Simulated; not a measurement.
# Lu2Zn2, PBEsol: a self-consistent calculation at fixed positions

Program: an electronic-structure code (development build), plane waves with its own PAW datasets. The cell is strained, with displaced atoms. It was generated, and needn't be a real material.

## Input

Lengths are in Å, energies in eV and positions fractional. Keys for the starting density, mixing and convergence are left out.

```yaml
crystal:
  lattice:
    - [6.855925, 0.02816, 0.084842]
    - [0.01408, 3.395621, -0.00396]
    - [0.042421, -0.00396, 3.489296]
  atoms:
    - { symbol: Lu, position: [0.987477, 0.932305, 0.958249] }
    - { symbol: Lu, position: [0.501485, 0.98837, 0.053997] }
    - { symbol: Zn, position: [0.252699, 0.501702, 0.555017] }
    - { symbol: Zn, position: [0.755767, 0.541987, 0.561281] }
kpoints:
  mp_grid: { grid: [3, 5, 5], shift: [0.5, 0.5, 0.5] }
magnetization:
  spin_polarized: false
scf:
  occupations: { method: fermi_dirac }
  lower_state_search: "off"
hamiltonian:
  pseudopotentials: { kind: paw }
  xc: pbesol
basis:
  ecutwfc: 420
```

## Result

- Free energy: -35785.5916 eV per cell, -8946.3979 eV per atom (its zero depends on the PAW datasets)
- Energy extrapolated to zero smearing: -35785.5337 eV per cell
- Valence electrons: 74
- k-points at the start of the run: 38
- Spin: not polarised

Electrons near each atom are the smooth valence density's integral over a sphere (radii in Å: Lu 1.40, Zn 1.40). The spheres may overlap, only waves up to 11 Å⁻¹ are summed, and the values aren't ionic charges.

| Atom | Electrons |
|---|---|
| Lu 1 | 23.00 |
| Lu 2 | 22.86 |
| Zn 3 | 11.35 |
| Zn 4 | 11.47 |

Long-wave Fourier components of the smooth valence density, as its integral over the cell times exp(-iG·r), in electrons:

| h k l | d, Å | Re | Im |
|---|---|---|---|
| 1 0 0 | 6.854 | 0.16 | 2.01 |
| 0 0 1 | 3.489 | 18.4 | 5.23 |
| 2 0 0 | 3.427 | 18.5 | 3.53 |
| 0 1 0 | 3.396 | 17.2 | 11.4 |
| 1 0 1 | 3.140 | -0.43 | 12.1 |
| 1 0 -1 | 3.079 | 0.82 | -8.78 |
| 1 1 0 | 3.053 | -4.43 | 7.66 |
| 1 -1 0 | 3.033 | 1.02 | -4.22 |
| 2 0 1 | 2.475 | 41.5 | -5.22 |
| 0 1 -1 | 2.436 | 42.6 | 11.7 |
| 0 1 1 | 2.430 | 38.6 | -1.51 |
| 2 1 0 | 2.422 | 41.5 | 6.20 |
| 2 0 -1 | 2.415 | 42.7 | 7.62 |
| 2 -1 0 | 2.402 | 43.4 | -4.02 |

This state isn't known to be the ground state.
